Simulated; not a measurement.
# CsCd4As3, PBE0: a self-consistent calculation at fixed positions

Program: an electronic-structure code (development build), plane waves with its own PAW datasets. The cell is a known structure type with other elements put in, at an estimated volume. It was generated, and needn't be a real material.

## Input

Lengths are in Å, energies in eV and positions fractional. Keys for the starting density, mixing and convergence are left out.

```yaml
crystal:
  lattice:
    - [2.339859, 4.052748, 0.0]
    - [-2.339859, 4.052748, 0.0]
    - [0.0, -2.701832, 11.794369]
  atoms:
    - { symbol: Cs, position: [0.5, 0.5, 0.5] }
    - { symbol: Cd, position: [0.09568, 0.09568, 0.28704] }
    - { symbol: Cd, position: [0.90432, 0.90432, 0.71296] }
    - { symbol: Cd, position: [0.29908, 0.29908, 0.89724] }
    - { symbol: Cd, position: [0.70092, 0.70092, 0.10276] }
    - { symbol: As, position: [0.22053, 0.22053, 0.66159] }
    - { symbol: As, position: [0.77947, 0.77947, 0.33841] }
    - { symbol: As, position: [0.0, 0.0, 0.0] }
kpoints:
  mp_grid: { grid: [3, 3, 1], shift: [0, 0, 0] }
magnetization:
  spin_polarized: false
scf:
  occupations: { method: fermi_dirac }
hamiltonian:
  pseudopotentials: { kind: paw }
  xc: pbe0
basis:
  ecutwfc: 420
```

## Result

The hybrid ran on the mesh above. Its free energy and density were then corrected to a 5×5×2 mesh, by adding the change that a PBE run showed between the two meshes.

- Free energy: -53277.5656 eV per cell, -6659.6957 eV per atom (its zero depends on the PAW datasets)
- Valence electrons: 134
- k-points at the start of the run: 4
- Spin: not polarised

Electrons near each atom are the smooth valence density's integral over a sphere (radii in Å: Cs 1.40, Cd 1.40, As 1.40). The spheres may overlap, only waves up to 11 Å⁻¹ are summed, and the values aren't ionic charges.

| Atom | Electrons |
|---|---|
| Cs 1 | 6.76 |
| Cd 2 | 18.64 |
| Cd 3 | 18.64 |
| Cd 4 | 18.56 |
| Cd 5 | 18.56 |
| As 6 | 14.05 |
| As 7 | 14.05 |
| As 8 | 13.94 |

Long-wave Fourier components of the smooth valence density, as its integral over the cell times exp(-iG·r), in electrons:

| h k l | d, Å | Re | Im |
|---|---|---|---|
| 0 0 1 | 11.794 | 12.9 | 0.00 |
| 0 0 2 | 5.897 | -14.0 | 0.00 |
| 0 1 0 | 4.026 | 27.9 | 0.00 |
| 1 1 -1 | 4.026 | 27.9 | 0.00 |
| 1 0 0 | 4.026 | 27.9 | 0.00 |
| 0 1 -1 | 3.950 | -19.8 | 0.00 |
| 1 1 0 | 3.950 | -19.8 | 0.00 |
| 1 0 -1 | 3.950 | -19.8 | 0.00 |
| 0 0 3 | 3.932 | 39.5 | 0.00 |
| 0 1 1 | 3.684 | 20.1 | 0.00 |
| 1 0 1 | 3.684 | 20.1 | 0.00 |
| 1 1 -2 | 3.684 | 20.1 | 0.00 |
| 1 1 1 | 3.517 | -33.9 | 0.00 |
| 0 1 -2 | 3.517 | -33.9 | 0.00 |

This state isn't known to be the ground state.
